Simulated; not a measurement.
# FeF5Rb2K, PBE: a self-consistent calculation at fixed positions

Program: an electronic-structure code (development build), plane waves with its own PAW datasets. The cell is a crystal's, with a point defect. It was generated, and needn't be a real material.

## Input

Lengths are in Å, energies in eV and positions fractional. Keys for the starting density, mixing and convergence are left out.

```yaml
crystal:
  lattice:
    - [-0.032644, 4.447588, 4.430249]
    - [4.296484, 0.038334, 4.359271]
    - [4.233077, 4.313203, 0.101741]
  atoms:
    - { symbol: Fe, position: [0.991713, 0.999048, 0.005775] }
    - { symbol: F, position: [0.219689, 0.763851, 0.234046] }
    - { symbol: F, position: [0.215289, 0.793054, 0.77694] }
    - { symbol: F, position: [0.778283, 0.22042, 0.791468] }
    - { symbol: F, position: [0.208162, 0.226359, 0.790017] }
    - { symbol: F, position: [0.769325, 0.773358, 0.230615] }
    - { symbol: Rb, position: [0.253052, 0.241609, 0.261759] }
    - { symbol: Rb, position: [0.746904, 0.743229, 0.75404] }
    - { symbol: K, position: [0.498122, 0.502898, 0.501757] }
kpoints:
  mp_grid: { grid: [4, 4, 4], shift: [0.5, 0.5, 0.0] }
magnetization:
  spin_polarized: true
  magnetic_field: -4.16
scf:
  occupations: { method: fermi_dirac }
hamiltonian:
  pseudopotentials: { kind: paw }
  xc: pbe
total_charge: 2
basis:
  ecutwfc: 420
```

## Result

- Free energy: -16611.6525 eV per cell, -1845.7392 eV per atom (its zero depends on the PAW datasets)
- Energy extrapolated to zero smearing: -16611.6440 eV per cell
- Valence electrons: 76
- k-points at the start of the run: 32
- Spin: collinear
- Total spin moment of the cell: about -4.0 μB

Electrons near each atom are the smooth valence density's integral over a sphere (radii in Å: Fe 1.40, F 0.96, Rb 1.40, K 1.40). The spheres may overlap, only waves up to 11 Å⁻¹ are summed, and the values aren't ionic charges. The spin moments are the program's own, from other spheres that don't overlap.

| Atom | Electrons | Spin moment, μB |
|---|---|---|
| Fe 1 | 15.82 | -3.07 |
| F 2 | 6.59 | -0.03 |
| F 3 | 6.63 | -0.30 |
| F 4 | 6.62 | -0.07 |
| F 5 | 6.60 | -0.05 |
| F 6 | 6.60 | -0.04 |
| Rb 7 | 7.41 | 0.00 |
| Rb 8 | 7.41 | 0.00 |
| K 9 | 7.90 | 0.00 |

Long-wave Fourier components of the smooth valence density, as its integral over the cell times exp(-iG·r), in electrons:

| h k l | d, Å | Re | Im |
|---|---|---|---|
| 1 0 0 | 5.088 | 12.5 | -5.67 |
| 1 1 1 | 5.037 | 13.3 | 6.77 |
| 0 1 0 | 4.980 | 11.9 | 6.67 |
| 0 0 1 | 4.883 | 11.9 | 5.70 |
| 1 0 1 | 4.358 | 14.6 | 2.05 |
| 1 1 0 | 4.341 | 14.4 | -0.35 |
| 0 1 1 | 4.280 | 26.9 | 0.98 |
| 2 1 1 | 3.139 | 10.2 | 0.14 |
| 1 -1 0 | 3.088 | 20.7 | -1.19 |
| 1 2 1 | 3.060 | 20.5 | 3.39 |
| 1 0 -1 | 3.036 | 20.4 | -1.05 |
| 1 1 2 | 3.020 | 20.5 | 1.83 |
| 0 1 -1 | 3.016 | 9.35 | -1.34 |
| 2 0 1 | 2.667 | 4.24 | -3.75 |

This state isn't known to be the ground state.
